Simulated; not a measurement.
# ScPt, LDA: a self-consistent calculation at fixed positions

Program: an electronic-structure code (development build), plane waves with its own PAW datasets. The cell is disordered. It was generated, and needn't be a real material.

## Input

Lengths are in Å, energies in eV and positions fractional. Keys for the starting density, mixing and convergence are left out.

```yaml
crystal:
  lattice:
    - [3.465903, -0.315926, -0.052886]
    - [-0.291711, 3.060041, -0.267607]
    - [0.184711, -0.11657, 3.377977]
  atoms:
    - { symbol: Sc, position: [0.070825, 0.661962, 0.464392] }
    - { symbol: Pt, position: [0.623834, 0.040284, 0.998165] }
kpoints:
  mp_grid: { grid: [5, 6, 5], shift: [0.5, 0.0, 0.0] }
magnetization:
  spin_polarized: false
scf:
  occupations: { method: fermi_dirac }
  lower_state_search: "off"
hamiltonian:
  pseudopotentials: { kind: paw }
  xc: lda
basis:
  ecutwfc: 420
```

## Result

- Free energy: -14336.0172 eV per cell, -7168.0086 eV per atom (its zero depends on the PAW datasets)
- Energy extrapolated to zero smearing: -14335.9915 eV per cell
- Valence electrons: 29
- k-points at the start of the run: 76
- Spin: not polarised

Electrons near each atom are the smooth valence density's integral over a sphere (radii in Å: Sc 1.40, Pt 1.40). The spheres may overlap, only waves up to 11 Å⁻¹ are summed, and the values aren't ionic charges.

| Atom | Electrons |
|---|---|
| Sc 1 | 9.83 |
| Pt 2 | 17.09 |

Long-wave Fourier components of the smooth valence density, as its integral over the cell times exp(-iG·r), in electrons:

| h k l | d, Å | Re | Im |
|---|---|---|---|
| 1 0 0 | 3.421 | -2.31 | 5.54 |
| 0 0 1 | 3.357 | 5.25 | -1.41 |
| 0 1 0 | 3.011 | 7.26 | 2.71 |
| 1 -1 0 | 2.493 | -12.1 | 1.55 |
| 1 0 1 | 2.420 | -11.1 | 7.00 |
| 0 1 -1 | 2.389 | 9.71 | -6.98 |
| 1 0 -1 | 2.373 | -9.75 | 8.97 |
| 1 -1 1 | 2.120 | -2.95 | 6.61 |
| 0 1 1 | 2.119 | 9.87 | -4.81 |
| 1 1 0 | 2.083 | -3.94 | 10.1 |
| 1 -1 -1 | 1.901 | -1.36 | 4.20 |
| 1 1 -1 | 1.829 | -3.07 | 1.05 |
| 1 1 1 | 1.716 | -1.43 | 0.91 |
| 2 0 0 | 1.711 | 2.02 | -7.05 |

This state isn't known to be the ground state.
